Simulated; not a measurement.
# PIn, PBE: a self-consistent calculation at fixed positions

Program: an electronic-structure code (development build), plane waves with its own PAW datasets. The cell matches entry 1010146 of the Crystallography Open Database, at 1.035 times its volume per atom.

## Input

Lengths are in Å, energies in eV and positions fractional. Keys for the starting density, mixing and convergence are left out.

```yaml
crystal:
  lattice:
    - [0.0, 2.964659, 2.964659]
    - [2.964659, 0.0, 2.964659]
    - [2.964659, 2.964659, 0.0]
  atoms:
    - { symbol: P, position: [0.25, 0.25, 0.25] }
    - { symbol: In, position: [0.0, 0.0, 0.0] }
kpoints:
  mp_grid: { grid: [5, 5, 5], shift: [0.0, 0.0, 0.0] }
magnetization:
  spin_polarized: false
scf:
  occupations: { method: fermi_dirac, width: 0.0429 }
  lower_state_search: "off"
hamiltonian:
  pseudopotentials: { kind: paw }
  xc: pbe
basis:
  ecutwfc: 420
```

## Result

- Free energy: -6353.9712 eV per cell, -3176.9856 eV per atom (its zero depends on the PAW datasets)
- Energy extrapolated to zero smearing: -6353.9711 eV per cell
- Valence electrons: 18
- k-points at the start of the run: 10
- Spin: not polarised

Electrons near each atom are the smooth valence density's integral over a sphere (radii in Å: P 1.39, In 1.40). The spheres may overlap, only waves up to 11 Å⁻¹ are summed, and the values aren't ionic charges.

| Atom | Electrons |
|---|---|
| P 1 | 4.55 |
| In 2 | 11.54 |

Long-wave Fourier components of the smooth valence density, as its integral over the cell times exp(-iG·r), in electrons:

| h k l | d, Å | Re | Im |
|---|---|---|---|
| 0 0 1 | 3.423 | 8.37 | -2.36 |
| 0 1 0 | 3.423 | 8.37 | -2.36 |
| 1 0 0 | 3.423 | 8.37 | -2.36 |
| 1 1 1 | 3.423 | 8.37 | 2.36 |
| 0 1 1 | 2.965 | 5.72 | 0.00 |
| 1 0 1 | 2.965 | 5.72 | 0.00 |
| 1 1 0 | 2.965 | 5.72 | 0.00 |
| 1 2 1 | 2.096 | 5.51 | 0.00 |
| 2 1 1 | 2.096 | 5.51 | 0.00 |
| 0 1 -1 | 2.096 | 5.51 | 0.00 |
| 1 0 -1 | 2.096 | 5.51 | 0.00 |
| 1 1 2 | 2.096 | 5.51 | 0.00 |
| 1 -1 0 | 2.096 | 5.51 | 0.00 |
| 1 1 -1 | 1.788 | 3.95 | 0.01 |

This state isn't known to be the ground state.
